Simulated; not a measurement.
# Se2O6Pb2, PBE: a self-consistent calculation at fixed positions

Program: an electronic-structure code (development build), plane waves with its own PAW datasets. The cell is strained, with displaced atoms. It was generated, and needn't be a real material.

## Input

Lengths are in Å, energies in eV and positions fractional. Keys for the starting density, mixing and convergence are left out.

```yaml
crystal:
  lattice:
    - [4.699668, 0.042406, 0.03063]
    - [0.051471, 5.584381, 0.114549]
    - [-1.890706, 0.114479, 6.500361]
  atoms:
    - { symbol: Se, position: [0.088022, 0.749552, 0.164925] }
    - { symbol: Se, position: [0.926475, 0.242439, 0.838536] }
    - { symbol: O, position: [0.704158, 0.751349, 0.131097] }
    - { symbol: O, position: [0.299028, 0.249328, 0.877074] }
    - { symbol: Pb, position: [0.623456, 0.249483, 0.30427] }
    - { symbol: Pb, position: [0.358734, 0.751776, 0.691986] }
    - { symbol: O, position: [0.190939, 0.51182, 0.325696] }
    - { symbol: O, position: [0.806108, 0.012532, 0.664285] }
    - { symbol: O, position: [0.792998, 0.481981, 0.667777] }
    - { symbol: O, position: [0.202888, 0.977721, 0.340647] }
kpoints:
  mp_grid: { grid: [4, 3, 3], shift: [0.0, 0.5, 0.5] }
magnetization:
  spin_polarized: false
scf:
  occupations: { method: cold, width: 0.0181 }
  lower_state_search: "off"
hamiltonian:
  pseudopotentials: { kind: paw }
  xc: pbe
basis:
  ecutwfc: 420
```

## Result

- Free energy: -38150.8532 eV per cell, -3815.0853 eV per atom (its zero depends on the PAW datasets)
- Energy extrapolated to zero smearing: -38150.8532 eV per cell
- Valence electrons: 96
- k-points at the start of the run: 19
- Spin: not polarised

Electrons near each atom are the smooth valence density's integral over a sphere (radii in Å: Se 1.40, O 0.95, Pb 1.40). The spheres may overlap, only waves up to 11 Å⁻¹ are summed, and the values aren't ionic charges.

| Atom | Electrons |
|---|---|
| Se 1 | 16.59 |
| Se 2 | 16.54 |
| O 3 | 5.64 |
| O 4 | 5.69 |
| Pb 5 | 11.71 |
| Pb 6 | 11.70 |
| O 7 | 5.77 |
| O 8 | 5.66 |
| O 9 | 5.69 |
| O 10 | 5.67 |

Long-wave Fourier components of the smooth valence density, as its integral over the cell times exp(-iG·r), in electrons:

| h k l | d, Å | Re | Im |
|---|---|---|---|
| 0 0 1 | 6.508 | 3.27 | -0.48 |
| 0 1 0 | 5.580 | 0.85 | 0.15 |
| 1 0 0 | 4.520 | 12.6 | -1.62 |
| 0 1 1 | 4.324 | 12.4 | 0.12 |
| 1 0 -1 | 4.305 | 17.5 | -1.18 |
| 0 1 -1 | 4.154 | -12.7 | -1.49 |
| 1 1 0 | 3.563 | 17.0 | 0.39 |
| 1 -1 0 | 3.464 | -15.9 | -0.31 |
| 1 1 -1 | 3.410 | -31.9 | -0.84 |
| 1 -1 -1 | 3.408 | 31.6 | -0.26 |
| 1 0 1 | 3.312 | 1.89 | 0.55 |
| 0 0 2 | 3.254 | -31.9 | -0.13 |
| 1 0 -2 | 3.069 | -10.5 | 0.01 |
| 1 1 1 | 2.902 | 18.3 | 0.87 |

This state isn't known to be the ground state.
